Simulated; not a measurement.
# SnY3Au2, a composed functional: a self-consistent calculation at fixed positions

Program: an electronic-structure code (development build), plane waves with its own PAW datasets. The system is an isolated atom, molecule or cluster in a periodic box.

## Input

Lengths are in Å, energies in eV and positions fractional. Keys for the starting density, mixing and convergence are left out.

```yaml
crystal:
  lattice:
    - [13.613438, 0.0, 0.0]
    - [0.0, 13.613438, 0.0]
    - [0.0, 0.0, 13.613438]
  atoms:
    - { symbol: Sn, position: [0.5, 0.5, 0.5] }
    - { symbol: "Y", position: [0.33681306, 0.594197165, 0.384416253] }
    - { symbol: "Y", position: [0.33681306, 0.594197165, 0.6439334] }
    - { symbol: Au, position: [0.336829377, 0.405774573, 0.550611034] }
    - { symbol: Au, position: [0.5, 0.5, 0.291093886] }
    - { symbol: "Y", position: [0.499983683, 0.311577408, 0.6439334] }
kpoints:
  mp_grid: { grid: [1, 1, 1], shift: [0, 0, 0] }
magnetization:
  spin_polarized: false
scf:
  occupations: { method: gaussian, width: 0.0134 }
hamiltonian:
  pseudopotentials: { kind: paw }
  xc:
    exchange: pbe
    correlation: pbe
    exx: { coeff: 0.156, omega: 0.102 }
total_charge: 1
basis:
  ecutwfc: 420
```

## Result

- Free energy: -43868.4135 eV per cell, -7311.4023 eV per atom (its zero depends on the PAW datasets)
- Valence electrons: 84
- k-points at the start of the run: 1
- Spin: not polarised

Electrons near each atom are the smooth valence density's integral over a sphere (radii in Å: Sn 1.40, Y 1.40, Au 1.40). The spheres may overlap, only waves up to 11 Å⁻¹ are summed, and the values aren't ionic charges.

| Atom | Electrons |
|---|---|
| Sn 1 | 12.23 |
| Y 2 | 8.72 |
| Y 3 | 8.71 |
| Au 4 | 17.84 |
| Au 5 | 17.75 |
| Y 6 | 8.63 |

Long-wave Fourier components of the smooth valence density, as its integral over the cell times exp(-iG·r), in electrons:

| h k l | d, Å | Re | Im |
|---|---|---|---|
| 0 0 1 | 13.613 | -56.4 | -2.89 |
| 0 1 0 | 13.613 | -68.4 | -8.56 |
| 1 0 0 | 13.613 | -62.6 | -33.3 |
| 0 1 1 | 9.626 | 55.2 | 16.4 |
| 0 1 -1 | 9.626 | 36.1 | -1.09 |
| 1 0 1 | 9.626 | 45.7 | 32.6 |
| 1 0 -1 | 9.626 | 33.9 | 19.9 |
| 1 1 0 | 9.626 | 51.7 | 35.3 |
| 1 -1 0 | 9.626 | 51.0 | 18.1 |
| 1 1 1 | 7.860 | -43.2 | -41.1 |
| 1 1 -1 | 7.860 | -17.7 | -14.0 |
| 1 -1 1 | 7.860 | -31.1 | -23.8 |
| 1 -1 -1 | 7.860 | -37.5 | -5.46 |
| 0 0 2 | 6.807 | 8.83 | -10.4 |

This state isn't known to be the ground state.
